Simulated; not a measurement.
# PdPb4, r2SCAN: a self-consistent calculation at fixed positions

Program: an electronic-structure code (development build), plane waves with its own PAW datasets. The system is an isolated atom, molecule or cluster in a periodic box.

## Input

Lengths are in Å, energies in eV and positions fractional. Keys for the starting density, mixing and convergence are left out.

```yaml
crystal:
  lattice:
    - [12.675743, 0.0, 0.0]
    - [0.0, 12.675743, 0.0]
    - [0.0, 0.0, 12.675743]
  atoms:
    - { symbol: Pd, position: [0.5, 0.5, 0.5] }
    - { symbol: Pb, position: [0.428300328, 0.624187506, 0.359033298] }
    - { symbol: Pb, position: [0.428300328, 0.624187506, 0.640966702] }
    - { symbol: Pb, position: [0.428300328, 0.375812494, 0.359033298] }
    - { symbol: Pb, position: [0.643399343, 0.5, 0.359033298] }
kpoints:
  mp_grid: { grid: [1, 1, 1], shift: [0.0, 0.0, 0.0] }
magnetization:
  spin_polarized: false
scf:
  occupations: { method: fermi_dirac }
  lower_state_search: "off"
hamiltonian:
  pseudopotentials: { kind: paw }
  xc: r2scan
basis:
  ecutwfc: 500
```

## Result

- Free energy: -54663.1761 eV per cell, -10932.6352 eV per atom (its zero depends on the PAW datasets)
- Energy extrapolated to zero smearing: -54663.0398 eV per cell
- Valence electrons: 74
- k-points at the start of the run: 1
- Spin: not polarised

Electrons near each atom are the smooth valence density's integral over a sphere (radii in Å: Pd 1.40, Pb 1.40). The spheres may overlap, only waves up to 11 Å⁻¹ are summed, and the values aren't ionic charges.

| Atom | Electrons |
|---|---|
| Pd 1 | 17.56 |
| Pb 2 | 12.04 |
| Pb 3 | 11.94 |
| Pb 4 | 12.03 |
| Pb 5 | 12.03 |

Long-wave Fourier components of the smooth valence density, as its integral over the cell times exp(-iG·r), in electrons:

| h k l | d, Å | Re | Im |
|---|---|---|---|
| 0 0 1 | 12.676 | -51.6 | -20.9 |
| 0 1 0 | 12.676 | -59.5 | 9.38 |
| 1 0 0 | 12.676 | -62.0 | -6.97 |
| 0 1 1 | 8.963 | 35.7 | 11.4 |
| 0 1 -1 | 8.963 | 49.6 | -22.8 |
| 1 0 1 | 8.963 | 47.6 | 19.4 |
| 1 0 -1 | 8.963 | 40.7 | -11.0 |
| 1 1 0 | 8.963 | 53.6 | -6.27 |
| 1 -1 0 | 8.963 | 45.8 | 9.93 |
| 1 1 1 | 7.318 | -37.5 | -5.37 |
| 1 1 -1 | 7.318 | -40.4 | 12.9 |
| 1 -1 1 | 7.318 | -44.7 | -21.0 |
| 1 -1 -1 | 7.318 | -23.6 | 8.93 |
| 0 0 2 | 6.338 | 6.86 | 23.4 |

This state isn't known to be the ground state.
